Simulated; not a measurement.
# Ba2MoO6Mn, r2SCAN: a self-consistent calculation at fixed positions

Program: an electronic-structure code (development build), plane waves with its own PAW datasets. The cell is a known structure type with other elements put in, at an estimated volume. It was generated, and needn't be a real material.

## Input

Lengths are in Å, energies in eV and positions fractional. Keys for the starting density, mixing and convergence are left out.

```yaml
crystal:
  lattice:
    - [0.0, 4.10825258, 4.10825258]
    - [4.10825258, 0.0, 4.10825258]
    - [4.10825258, 4.10825258, 0.0]
  atoms:
    - { symbol: Ba, position: [0.25, 0.25, 0.25] }
    - { symbol: Ba, position: [0.75, 0.75, 0.75] }
    - { symbol: Mo, position: [0.0, 0.0, 0.0] }
    - { symbol: O, position: [0.7682, 0.2318, 0.2318] }
    - { symbol: O, position: [0.2318, 0.7682, 0.2318] }
    - { symbol: O, position: [0.2318, 0.7682, 0.7682] }
    - { symbol: O, position: [0.7682, 0.2318, 0.7682] }
    - { symbol: O, position: [0.2318, 0.2318, 0.7682] }
    - { symbol: O, position: [0.7682, 0.7682, 0.2318] }
    - { symbol: Mn, position: [0.5, 0.5, 0.5] }
kpoints:
  mp_grid: { grid: [4, 4, 4], shift: [0.0, 0.0, 0.0] }
magnetization:
  spin_polarized: false
scf:
  occupations: { method: fermi_dirac, width: 0.0275 }
  lower_state_search: "off"
hamiltonian:
  pseudopotentials: { kind: paw }
  xc: r2scan
basis:
  ecutwfc: 500
```

## Result

- Free energy: -24220.1157 eV per cell, -2422.0116 eV per atom (its zero depends on the PAW datasets)
- Energy extrapolated to zero smearing: -24220.1003 eV per cell
- Valence electrons: 85
- k-points at the start of the run: 8
- Spin: not polarised

Electrons near each atom are the smooth valence density's integral over a sphere (radii in Å: Ba 1.40, Mo 1.40, O 0.95, Mn 1.40). The spheres may overlap, only waves up to 11 Å⁻¹ are summed, and the values aren't ionic charges.

| Atom | Electrons |
|---|---|
| Ba 1 | 7.36 |
| Ba 2 | 7.36 |
| Mo 3 | 13.90 |
| O 4 | 5.73 |
| O 5 | 5.73 |
| O 6 | 5.73 |
| O 7 | 5.73 |
| O 8 | 5.73 |
| O 9 | 5.73 |
| Mn 10 | 14.16 |

Long-wave Fourier components of the smooth valence density, as its integral over the cell times exp(-iG·r), in electrons:

| h k l | d, Å | Re | Im |
|---|---|---|---|
| 0 0 1 | 4.744 | 1.59 | 0.00 |
| 0 1 0 | 4.744 | 1.59 | 0.00 |
| 1 0 0 | 4.744 | 1.59 | 0.00 |
| 1 1 1 | 4.744 | 1.59 | 0.00 |
| 0 1 1 | 4.108 | 21.6 | 0.00 |
| 1 0 1 | 4.108 | 21.6 | 0.00 |
| 1 1 0 | 4.108 | 21.6 | 0.00 |
| 0 1 -1 | 2.905 | 15.3 | 0.00 |
| 1 0 -1 | 2.905 | 15.3 | 0.00 |
| 1 1 2 | 2.905 | 15.3 | 0.00 |
| 1 2 1 | 2.905 | 15.3 | 0.00 |
| 1 -1 0 | 2.905 | 15.3 | 0.00 |
| 2 1 1 | 2.905 | 15.3 | 0.00 |
| 0 1 2 | 2.477 | -3.96 | 0.00 |

This state isn't known to be the ground state.
